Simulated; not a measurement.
# LaS2Rb, PBE: a self-consistent calculation at fixed positions

Program: an electronic-structure code (development build), plane waves with its own PAW datasets. The cell is strained, with displaced atoms. It was generated, and needn't be a real material.

## Input

Lengths are in Å, energies in eV and positions fractional. Keys for the starting density, mixing and convergence are left out.

```yaml
crystal:
  lattice:
    - [4.335035, -0.075725, 0.132179]
    - [-2.233097, 3.749791, -0.008645]
    - [-1.954208, 1.393186, 7.690247]
  atoms:
    - { symbol: La, position: [0.481524, 0.47958, 0.506677] }
    - { symbol: S, position: [0.301602, 0.788244, 0.729558] }
    - { symbol: S, position: [0.778329, 0.234652, 0.299081] }
    - { symbol: Rb, position: [0.061782, 0.063867, 0.983224] }
kpoints:
  mp_grid: { grid: [5, 5, 3], shift: [0.5, 0.0, 0.5] }
magnetization:
  spin_polarized: false
scf:
  occupations: { method: fermi_dirac }
  lower_state_search: "off"
hamiltonian:
  pseudopotentials: { kind: paw }
  xc: pbe
basis:
  ecutwfc: 420
```

## Result

- Free energy: -11328.8620 eV per cell, -2832.2155 eV per atom (its zero depends on the PAW datasets)
- Energy extrapolated to zero smearing: -11328.8620 eV per cell
- Valence electrons: 32
- k-points at the start of the run: 38
- Spin: not polarised

Electrons near each atom are the smooth valence density's integral over a sphere (radii in Å: La 1.40, S 1.32, Rb 1.40). The spheres may overlap, only waves up to 11 Å⁻¹ are summed, and the values aren't ionic charges.

| Atom | Electrons |
|---|---|
| La 1 | 8.12 |
| S 2 | 5.34 |
| S 3 | 5.31 |
| Rb 4 | 7.49 |

Long-wave Fourier components of the smooth valence density, as its integral over the cell times exp(-iG·r), in electrons:

| h k l | d, Å | Re | Im |
|---|---|---|---|
| 0 0 1 | 7.723 | -3.73 | 1.41 |
| 0 0 2 | 3.862 | 4.14 | 1.90 |
| 1 -1 -1 | 3.726 | 0.79 | -0.72 |
| 1 0 0 | 3.673 | -0.96 | -2.49 |
| 1 -1 0 | 3.650 | 3.41 | 1.29 |
| 0 1 0 | 3.644 | 0.80 | -2.78 |
| 0 1 1 | 3.566 | 3.09 | 0.11 |
| 1 0 -1 | 3.439 | 2.91 | -0.50 |
| 1 0 1 | 3.207 | 14.5 | -2.98 |
| 1 -1 -2 | 3.123 | 14.0 | -0.54 |
| 0 1 -1 | 3.079 | 13.1 | -1.28 |
| 1 -1 1 | 2.993 | 1.79 | 0.22 |
| 0 1 2 | 2.942 | 1.48 | -1.34 |
| 1 0 -2 | 2.790 | 1.95 | -3.01 |

This state isn't known to be the ground state.
